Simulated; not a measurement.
# F6SiK2, r2SCAN: a self-consistent calculation at fixed positions

Program: an electronic-structure code (development build), plane waves with its own PAW datasets. The cell matches entry 2106022 of the Crystallography Open Database, at 1.040 times its volume per atom.

## Input

Lengths are in Å, energies in eV and positions fractional. Keys for the starting density, mixing and convergence are left out.

```yaml
crystal:
  lattice:
    - [0.0, 4.120509, 4.120509]
    - [4.120509, 0.0, 4.120509]
    - [4.120509, 4.120509, 0.0]
  atoms:
    - { symbol: F, position: [0.79325, 0.20675, 0.20675] }
    - { symbol: F, position: [0.20675, 0.79325, 0.20675] }
    - { symbol: F, position: [0.20675, 0.79325, 0.79325] }
    - { symbol: F, position: [0.79325, 0.20675, 0.79325] }
    - { symbol: F, position: [0.20675, 0.20675, 0.79325] }
    - { symbol: F, position: [0.79325, 0.79325, 0.20675] }
    - { symbol: Si, position: [0.0, 0.0, 0.0] }
    - { symbol: K, position: [0.25, 0.25, 0.25] }
    - { symbol: K, position: [0.75, 0.75, 0.75] }
kpoints:
  mp_grid: { grid: [4, 4, 4], shift: [0.0, 0.0, 0.0] }
magnetization:
  spin_polarized: false
scf:
  occupations: { method: fermi_dirac }
  lower_state_search: "off"
hamiltonian:
  pseudopotentials: { kind: paw }
  xc: r2scan
basis:
  ecutwfc: 500
```

## Result

- Free energy: -8595.8634 eV per cell, -955.0959 eV per atom (its zero depends on the PAW datasets)
- Energy extrapolated to zero smearing: -8595.8634 eV per cell
- Valence electrons: 64
- k-points at the start of the run: 8
- Spin: not polarised

Electrons near each atom are the smooth valence density's integral over a sphere (radii in Å: F 0.96, Si 1.40, K 1.40). The spheres may overlap, only waves up to 11 Å⁻¹ are summed, and the values aren't ionic charges.

| Atom | Electrons |
|---|---|
| F 1 | 6.82 |
| F 2 | 6.82 |
| F 3 | 6.82 |
| F 4 | 6.82 |
| F 5 | 6.82 |
| F 6 | 6.82 |
| Si 7 | 7.73 |
| K 8 | 7.80 |
| K 9 | 7.80 |

Long-wave Fourier components of the smooth valence density, as its integral over the cell times exp(-iG·r), in electrons:

| h k l | d, Å | Re | Im |
|---|---|---|---|
| 0 0 1 | 4.758 | 12.4 | 0.00 |
| 0 1 0 | 4.758 | 12.4 | 0.00 |
| 1 0 0 | 4.758 | 12.4 | 0.00 |
| 1 1 1 | 4.758 | 12.4 | 0.00 |
| 0 1 1 | 4.120 | 3.31 | 0.00 |
| 1 0 1 | 4.120 | 3.31 | 0.00 |
| 1 1 0 | 4.120 | 3.31 | 0.00 |
| 0 1 -1 | 2.914 | 2.85 | 0.00 |
| 1 0 -1 | 2.914 | 2.85 | 0.00 |
| 1 1 2 | 2.914 | 2.85 | 0.00 |
| 1 -1 0 | 2.914 | 2.85 | 0.00 |
| 1 2 1 | 2.914 | 2.85 | 0.00 |
| 2 1 1 | 2.914 | 2.85 | 0.00 |
| 0 1 2 | 2.485 | -1.49 | 0.00 |

This state isn't known to be the ground state.
